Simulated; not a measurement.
# Pt4Si4Tm2, PBE: a self-consistent calculation at fixed positions

Program: an electronic-structure code (development build), plane waves with its own PAW datasets. The cell is a known structure type with other elements put in, at an estimated volume. It was generated, and needn't be a real material.

## Input

Lengths are in Å, energies in eV and positions fractional. Keys for the starting density, mixing and convergence are left out.

```yaml
crystal:
  lattice:
    - [4.08222509, 0.0, 0.0]
    - [0.0, 4.08222509, 0.0]
    - [0.0, 0.0, 9.5765883]
  atoms:
    - { symbol: Pt, position: [0.0, 0.0, 0.0] }
    - { symbol: Pt, position: [0.5, 0.5, 0.0] }
    - { symbol: Si, position: [0.0, 0.0, 0.5] }
    - { symbol: Si, position: [0.5, 0.5, 0.5] }
    - { symbol: Pt, position: [0.0, 0.5, 0.376] }
    - { symbol: Pt, position: [0.5, 0.0, 0.624] }
    - { symbol: Si, position: [0.0, 0.5, 0.131] }
    - { symbol: Si, position: [0.5, 0.0, 0.869] }
    - { symbol: Tm, position: [0.0, 0.5, 0.744] }
    - { symbol: Tm, position: [0.5, 0.0, 0.256] }
kpoints:
  mp_grid: { grid: [5, 5, 2], shift: [0.5, 0.5, 0.0] }
magnetization:
  spin_polarized: true
scf:
  occupations: { method: methfessel_paxton, width: 0.0151 }
hamiltonian:
  pseudopotentials: { kind: paw }
  xc: pbe
basis:
  ecutwfc: 420
```

## Result

- Free energy: -78467.8224 eV per cell, -7846.7822 eV per atom (its zero depends on the PAW datasets)
- Energy extrapolated to zero smearing: -78467.8223 eV per cell
- Valence electrons: 134
- k-points at the start of the run: 26 (the crystal's symmetry wasn't imposed)
- Spin: collinear
- Total spin moment of the cell: about 2.8 μB

Electrons near each atom are the smooth valence density's integral over a sphere (radii in Å: Pt 1.40, Si 1.40, Tm 1.40). The spheres may overlap, only waves up to 11 Å⁻¹ are summed, and the values aren't ionic charges. The spin moments are the program's own, from other spheres that don't overlap.

| Atom | Electrons | Spin moment, μB |
|---|---|---|
| Pt 1 | 17.39 | 0.00 |
| Pt 2 | 17.39 | 0.00 |
| Si 3 | 4.11 | 0.00 |
| Si 4 | 4.11 | 0.00 |
| Pt 5 | 17.61 | 0.00 |
| Pt 6 | 17.61 | 0.00 |
| Si 7 | 4.19 | 0.00 |
| Si 8 | 4.19 | 0.00 |
| Tm 9 | 20.90 | 1.42 |
| Tm 10 | 20.90 | 1.42 |

Long-wave Fourier components of the smooth valence density, as its integral over the cell times exp(-iG·r), in electrons:

| h k l | d, Å | Re | Im |
|---|---|---|---|
| 0 0 1 | 9.577 | 5.91 | 0.00 |
| 0 0 2 | 4.788 | -4.59 | 0.00 |
| 0 1 1 | 3.755 | 0.00 | -14.5 |
| 0 1 -1 | 3.755 | 0.00 | 14.5 |
| 1 0 1 | 3.755 | 0.00 | 14.5 |
| 1 0 -1 | 3.755 | 0.00 | -14.5 |
| 0 0 3 | 3.192 | 38.0 | 0.00 |
| 0 1 2 | 3.107 | 0.00 | -17.6 |
| 0 1 -2 | 3.107 | 0.00 | 17.6 |
| 1 0 2 | 3.107 | 0.00 | 17.6 |
| 1 0 -2 | 3.107 | 0.00 | -17.6 |
| 1 1 0 | 2.887 | -30.6 | 0.00 |
| 1 -1 0 | 2.887 | -30.6 | 0.00 |
| 1 1 1 | 2.764 | 32.6 | 0.00 |

This state isn't known to be the ground state. An open f shell has many self-consistent states, and a run often ends in a higher one.
